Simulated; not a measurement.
# Ba2S6, PBE: a self-consistent calculation at fixed positions

Program: an electronic-structure code (development build), plane waves with its own PAW datasets. The cell is a known structure type with other elements put in, then strained and with its atoms displaced. It was generated, and needn't be a real material.

## Input

Lengths are in Å, energies in eV and positions fractional. Keys for the starting density, mixing and convergence are left out.

```yaml
crystal:
  lattice:
    - [6.895347, -0.005918, 0.007796]
    - [-0.005918, 6.906095, -0.009268]
    - [0.00455, -0.00541, 4.034749]
  atoms:
    - { symbol: Ba, position: [0.966368, 0.020572, 0.991273] }
    - { symbol: Ba, position: [0.484092, 0.491385, 0.046792] }
    - { symbol: S, position: [0.213286, 0.692988, 0.530759] }
    - { symbol: S, position: [0.678236, 0.795119, 0.475031] }
    - { symbol: S, position: [0.79558, 0.344083, 0.492625] }
    - { symbol: S, position: [0.317819, 0.206782, 0.506784] }
    - { symbol: S, position: [0.000151, 0.484345, 0.172836] }
    - { symbol: S, position: [0.494212, 0.015721, 0.890924] }
kpoints:
  mp_grid: { grid: [3, 3, 5], shift: [0.0, 0.5, 0.0] }
magnetization:
  spin_polarized: false
scf:
  occupations: { method: fermi_dirac, width: 0.1117 }
  lower_state_search: "off"
hamiltonian:
  pseudopotentials: { kind: paw }
  xc: pbe
basis:
  ecutwfc: 420
```

## Result

- Free energy: -17317.8384 eV per cell, -2164.7298 eV per atom (its zero depends on the PAW datasets)
- Energy extrapolated to zero smearing: -17317.8260 eV per cell
- Valence electrons: 56
- k-points at the start of the run: 23
- Spin: not polarised

Electrons near each atom are the smooth valence density's integral over a sphere (radii in Å: Ba 1.40, S 1.32). The spheres may overlap, only waves up to 11 Å⁻¹ are summed, and the values aren't ionic charges.

| Atom | Electrons |
|---|---|
| Ba 1 | 7.35 |
| Ba 2 | 7.44 |
| S 3 | 5.13 |
| S 4 | 5.12 |
| S 5 | 5.35 |
| S 6 | 5.19 |
| S 7 | 5.18 |
| S 8 | 5.01 |

Long-wave Fourier components of the smooth valence density, as its integral over the cell times exp(-iG·r), in electrons:

| h k l | d, Å | Re | Im |
|---|---|---|---|
| 0 1 0 | 6.906 | -1.95 | -1.85 |
| 1 0 0 | 6.895 | -1.94 | 0.52 |
| 1 -1 0 | 4.884 | 1.80 | 1.64 |
| 1 1 0 | 4.875 | 1.78 | 0.39 |
| 0 0 1 | 4.035 | -0.34 | -2.07 |
| 0 1 -1 | 3.488 | 2.47 | -7.32 |
| 1 0 1 | 3.486 | 1.44 | -2.39 |
| 0 1 1 | 3.480 | 2.03 | 4.45 |
| 1 0 -1 | 3.479 | -1.01 | 3.30 |
| 0 2 0 | 3.453 | 5.37 | 0.28 |
| 2 0 0 | 3.448 | 4.57 | 3.06 |
| 1 -1 1 | 3.116 | 5.33 | 0.91 |
| 1 1 -1 | 3.109 | 5.73 | 1.10 |
| 1 1 1 | 3.108 | 4.28 | 1.84 |

This state isn't known to be the ground state.
